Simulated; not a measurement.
# Cs2Cr2Cl6, BLYP +U: a self-consistent calculation at fixed positions

Program: an electronic-structure code (development build), plane waves with its own PAW datasets. The cell is strained, with displaced atoms. It was generated, and needn't be a real material.

## Input

Lengths are in Å, energies in eV and positions fractional. Keys for the starting density, mixing and convergence are left out.

```yaml
crystal:
  lattice:
    - [3.299599, 6.319723, 0.097817]
    - [-3.74792, 6.578561, 0.152089]
    - [-0.046553, 0.123763, 6.394351]
  symmetry: { detect: false, time_reversal: true }
  atoms:
    - { symbol: Cs, position: [0.330018, 0.331324, 0.741932] }
    - { symbol: Cs, position: [0.670257, 0.671202, 0.25145] }
    - { symbol: Cr, position: [0.996072, 0.002349, 0.003201], spin: 3.0 }
    - { symbol: Cr, position: [0.002034, 0.996479, 0.503803], spin: 3.0 }
    - { symbol: Cl, position: [0.164292, 0.67432, 0.279581] }
    - { symbol: Cl, position: [0.31562, 0.845481, 0.780912] }
    - { symbol: Cl, position: [0.15852, 0.152293, 0.268911] }
    - { symbol: Cl, position: [0.85709, 0.309866, 0.778297] }
    - { symbol: Cl, position: [0.682429, 0.154568, 0.277223] }
    - { symbol: Cl, position: [0.832298, 0.844818, 0.775633] }
kpoints:
  mp_grid: { grid: [3, 3, 3], shift: [0.0, 0.0, 0.0] }
magnetization:
  spin_polarized: true
  magnetic_field: 2.47
scf:
  occupations: { method: fermi_dirac }
  lower_state_search: standard
hamiltonian:
  pseudopotentials: { kind: paw }
  xc: blyp
  hubbard:
    projectors: all-electron-ortho-atomic
    sites: [{ species: Cr, l: d, u_eff: 4.47 }]
basis:
  ecutwfc: 420
```

## Result

- Free energy: -24667.1204 eV per cell, -2466.7120 eV per atom (its zero depends on the PAW datasets)
- Energy extrapolated to zero smearing: -24667.1203 eV per cell
- Valence electrons: 88
- k-points at the start of the run: 14
- Spin: collinear
- Total spin moment of the cell: about 0.0 μB

Electrons near each atom are the smooth valence density's integral over a sphere (radii in Å: Cs 1.40, Cr 1.40, Cl 1.28). The spheres may overlap, only waves up to 11 Å⁻¹ are summed, and the values aren't ionic charges. The spin moments are the program's own, from other spheres that don't overlap.

| Atom | Electrons | Spin moment, μB |
|---|---|---|
| Cs 1 | 6.68 | 0.00 |
| Cs 2 | 6.68 | 0.00 |
| Cr 3 | 12.93 | -3.43 |
| Cr 4 | 12.88 | 3.46 |
| Cl 5 | 6.25 | 0.03 |
| Cl 6 | 6.27 | 0.00 |
| Cl 7 | 6.26 | -0.02 |
| Cl 8 | 6.27 | 0.02 |
| Cl 9 | 6.26 | 0.00 |
| Cl 10 | 6.25 | -0.03 |

Long-wave Fourier components of the smooth valence density, as its integral over the cell times exp(-iG·r), in electrons:

| h k l | d, Å | Re | Im |
|---|---|---|---|
| 1 1 0 | 6.433 | 25.3 | 0.05 |
| 0 0 1 | 6.390 | -0.05 | -0.02 |
| 0 1 0 | 6.365 | 27.1 | -0.04 |
| 1 0 0 | 5.995 | 26.4 | -0.17 |
| 1 1 1 | 4.622 | -0.82 | -2.50 |
| 0 1 1 | 4.580 | 2.14 | 1.19 |
| 1 1 -1 | 4.450 | 0.84 | -1.76 |
| 0 1 -1 | 4.442 | -1.15 | 0.48 |
| 1 0 1 | 4.387 | 1.42 | 2.07 |
| 1 0 -1 | 4.358 | -0.86 | 1.28 |
| 1 2 0 | 3.783 | 20.5 | -0.56 |
| 2 1 0 | 3.551 | 19.9 | -1.18 |
| 1 -1 0 | 3.517 | 20.0 | 1.22 |
| 1 2 1 | 3.315 | -0.91 | -0.39 |

This state isn't known to be the ground state.
